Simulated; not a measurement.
# NiDy2O4Al6, a composed functional: a self-consistent calculation at fixed positions

Program: an electronic-structure code (development build), plane waves with its own PAW datasets. The cell is a known structure type with other elements put in, then strained and with its atoms displaced. It was generated, and needn't be a real material.

## Input

Lengths are in Å, energies in eV and positions fractional. Keys for the starting density, mixing and convergence are left out.

```yaml
crystal:
  lattice:
    - [3.919297, 0.016317, 0.031879]
    - [-1.945517, 3.404469, -0.025696]
    - [-1.827406, 1.084316, 16.306928]
  atoms:
    - { symbol: Ni, position: [0.009572, 0.985678, 0.99943] }
    - { symbol: Dy, position: [0.421905, 0.550261, 0.307749] }
    - { symbol: Dy, position: [0.577929, 0.430848, 0.702426] }
    - { symbol: O, position: [0.15532, 0.877055, 0.409731] }
    - { symbol: O, position: [0.86989, 0.151105, 0.597185] }
    - { symbol: O, position: [0.718457, 0.291116, 0.197706] }
    - { symbol: O, position: [0.263937, 0.743375, 0.799754] }
    - { symbol: Al, position: [0.703522, 0.330404, 0.045258] }
    - { symbol: Al, position: [0.31858, 0.666915, 0.953451] }
    - { symbol: Al, position: [0.039824, 0.935374, 0.156656] }
    - { symbol: Al, position: [0.957075, 0.076512, 0.846821] }
    - { symbol: Al, position: [0.811068, 0.186587, 0.447056] }
    - { symbol: Al, position: [0.184236, 0.835792, 0.554321] }
kpoints:
  mp_grid: { grid: [5, 5, 2], shift: [0.5, 0.5, 0.0] }
magnetization:
  spin_polarized: false
scf:
  occupations: { method: fermi_dirac }
  lower_state_search: standard
hamiltonian:
  pseudopotentials: { kind: paw }
  xc: { exchange: r2scan, correlation: pbe }
basis:
  ecutwfc: 500
```

## Result

- Free energy: -32585.0936 eV per cell, -2506.5457 eV per atom (its zero depends on the PAW datasets)
- Energy extrapolated to zero smearing: -32584.7608 eV per cell
- Valence electrons: 100
- k-points at the start of the run: 26
- Spin: not polarised

Electrons near each atom are the smooth valence density's integral over a sphere (radii in Å: Ni 1.38, Dy 1.40, O 0.95, Al 1.40). The spheres may overlap, only waves up to 11 Å⁻¹ are summed, and the values aren't ionic charges.

| Atom | Electrons |
|---|---|
| Ni 1 | 18.21 |
| Dy 2 | 17.70 |
| Dy 3 | 17.71 |
| O 4 | 5.56 |
| O 5 | 5.53 |
| O 6 | 5.53 |
| O 7 | 5.54 |
| Al 8 | 2.29 |
| Al 9 | 2.30 |
| Al 10 | 1.87 |
| Al 11 | 1.92 |
| Al 12 | 1.86 |
| Al 13 | 1.80 |

Long-wave Fourier components of the smooth valence density, as its integral over the cell times exp(-iG·r), in electrons:

| h k l | d, Å | Re | Im |
|---|---|---|---|
| 0 0 1 | 16.324 | 2.27 | 0.72 |
| 0 0 2 | 8.162 | -10.5 | 1.70 |
| 0 0 3 | 5.441 | 34.9 | -2.72 |
| 0 0 4 | 4.081 | 18.5 | 0.07 |
| 0 1 0 | 3.406 | -4.82 | -0.79 |
| 1 0 0 | 3.405 | -3.45 | -1.31 |
| 0 1 1 | 3.377 | 20.7 | 2.96 |
| 1 -1 -1 | 3.374 | -3.15 | -1.21 |
| 1 0 -1 | 3.373 | 23.4 | -0.62 |
| 1 -1 0 | 3.362 | 20.4 | -4.64 |
| 1 0 1 | 3.295 | 9.79 | 0.73 |
| 0 1 -1 | 3.292 | 12.1 | 0.79 |
| 0 0 5 | 3.265 | 7.22 | 3.92 |
| 1 -1 -2 | 3.250 | 12.7 | -1.36 |

This state isn't known to be the ground state.
